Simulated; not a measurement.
# H2Se, a composed functional: a self-consistent calculation at fixed positions

Program: an electronic-structure code (development build), plane waves with its own PAW datasets. The cell matches entry 1539478 of the Crystallography Open Database, at 1.021 times its volume per atom.

## Input

Lengths are in Å, energies in eV and positions fractional. Keys for the starting density, mixing and convergence are left out.

```yaml
crystal:
  lattice:
    - [0.0, 3.032763, 3.032763]
    - [3.032763, 0.0, 3.032763]
    - [3.032763, 3.032763, 0.0]
  atoms:
    - { symbol: H, position: [0.25, 0.25, 0.25] }
    - { symbol: H, position: [0.75, 0.75, 0.75] }
    - { symbol: Se, position: [0.0, 0.0, 0.0] }
kpoints:
  mp_grid: { grid: [3, 3, 3], shift: [0, 0, 0] }
magnetization:
  spin_polarized: false
scf:
  occupations: { method: fermi_dirac }
hamiltonian:
  pseudopotentials: { kind: paw }
  xc: { preset: r2scan0, exx: 0.368 }
basis:
  ecutwfc: 500
```

## Result

The hybrid ran on the mesh above. Its free energy and density were then corrected to a 5×5×5 mesh, by adding the change that an r2SCAN run showed between the two meshes.

- Free energy: -5503.0064 eV per cell, -1834.3355 eV per atom (its zero depends on the PAW datasets)
- Valence electrons: 18
- k-points at the start of the run: 4
- Spin: not polarised

Electrons near each atom are the smooth valence density's integral over a sphere (radii in Å: H 0.66, Se 1.40). The spheres may overlap, only waves up to 11 Å⁻¹ are summed, and the values aren't ionic charges.

| Atom | Electrons |
|---|---|
| H 1 | 0.34 |
| H 2 | 0.34 |
| Se 3 | 14.52 |

Long-wave Fourier components of the smooth valence density, as its integral over the cell times exp(-iG·r), in electrons:

| h k l | d, Å | Re | Im |
|---|---|---|---|
| 0 0 1 | 3.502 | 11.8 | 0.00 |
| 0 1 0 | 3.502 | 11.8 | 0.00 |
| 1 0 0 | 3.502 | 11.8 | 0.00 |
| 1 1 1 | 3.502 | 11.8 | 0.00 |
| 0 1 1 | 3.033 | 9.87 | 0.00 |
| 1 0 1 | 3.033 | 9.87 | 0.00 |
| 1 1 0 | 3.033 | 9.87 | 0.00 |
| 0 1 -1 | 2.144 | 8.83 | 0.00 |
| 1 0 -1 | 2.144 | 8.83 | 0.00 |
| 1 1 2 | 2.144 | 8.83 | 0.00 |
| 1 -1 0 | 2.144 | 8.83 | 0.00 |
| 1 2 1 | 2.144 | 8.83 | 0.00 |
| 2 1 1 | 2.144 | 8.83 | 0.00 |
| 0 1 2 | 1.829 | 7.08 | 0.00 |

A later search on this cell and these settings reached a state 49 meV per atom lower, so the state above isn't the ground state.
